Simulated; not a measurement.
# Ba3Bi3Na3, a composed functional: a self-consistent calculation at fixed positions

Program: an electronic-structure code (development build), plane waves with its own PAW datasets. The cell matches entry 1535327 of the Crystallography Open Database, at 1.019 times its volume per atom.

## Input

Lengths are in Å, energies in eV and positions fractional. Keys for the starting density, mixing and convergence are left out.

```yaml
crystal:
  lattice:
    - [4.321958, 7.485847, 0.0]
    - [-4.321958, 7.485847, 0.0]
    - [0.0, 0.0, 5.122358]
  atoms:
    - { symbol: Ba, position: [0.4195, 0.5805, 0.0] }
    - { symbol: Ba, position: [0.5805, 0.0, 0.0] }
    - { symbol: Ba, position: [0.0, 0.4195, 0.0] }
    - { symbol: Bi, position: [0.0, 0.0, 0.0] }
    - { symbol: Na, position: [0.241, 0.0, 0.5] }
    - { symbol: Na, position: [0.0, 0.759, 0.5] }
    - { symbol: Na, position: [0.759, 0.241, 0.5] }
    - { symbol: Bi, position: [0.6667, 0.6666, 0.5] }
    - { symbol: Bi, position: [0.3333, 0.3334, 0.5] }
kpoints:
  mp_grid: { grid: [1, 1, 2], shift: [0, 0, 0] }
magnetization:
  spin_polarized: false
scf:
  occupations: { method: fermi_dirac }
hamiltonian:
  pseudopotentials: { kind: paw }
  xc: { exchange: pbesol, correlation: pbesol, exx: { coeff: 0.373 } }
basis:
  ecutwfc: 420
```

## Result

The hybrid ran on the mesh above. Its free energy and density were then corrected to a 3×3×4 mesh, by adding the change that a PBEsol run showed between the two meshes.

- Free energy: -59086.3598 eV per cell, -6565.1511 eV per atom (its zero depends on the PAW datasets)
- Valence electrons: 102
- k-points at the start of the run: 2
- Spin: not polarised

Electrons near each atom are the smooth valence density's integral over a sphere (radii in Å: Ba 1.40, Bi 1.40, Na 1.40). The spheres may overlap, only waves up to 11 Å⁻¹ are summed, and the values aren't ionic charges.

| Atom | Electrons |
|---|---|
| Ba 1 | 7.32 |
| Ba 2 | 7.32 |
| Ba 3 | 7.32 |
| Bi 4 | 12.96 |
| Na 5 | 8.26 |
| Na 6 | 8.26 |
| Na 7 | 8.26 |
| Bi 8 | 12.98 |
| Bi 9 | 12.98 |

Long-wave Fourier components of the smooth valence density, as its integral over the cell times exp(-iG·r), in electrons:

| h k l | d, Å | Re | Im |
|---|---|---|---|
| 0 1 0 | 7.486 | 3.26 | 0.00 |
| 1 0 0 | 7.486 | 3.28 | 0.00 |
| 1 1 0 | 7.486 | 3.28 | 0.00 |
| 0 0 1 | 5.122 | -16.1 | 0.00 |
| 1 2 0 | 4.322 | 19.5 | -3.97 |
| 1 -1 0 | 4.322 | 19.5 | -3.97 |
| 2 1 0 | 4.322 | 19.5 | 3.97 |
| 0 1 1 | 4.227 | 9.14 | 0.00 |
| 0 1 -1 | 4.227 | 9.14 | 0.00 |
| 1 0 1 | 4.227 | 9.13 | 0.00 |
| 1 0 -1 | 4.227 | 9.13 | 0.00 |
| 1 1 1 | 4.227 | 9.13 | 0.00 |
| 1 1 -1 | 4.227 | 9.13 | 0.00 |
| 0 2 0 | 3.743 | 2.73 | 0.00 |

This state isn't known to be the ground state.
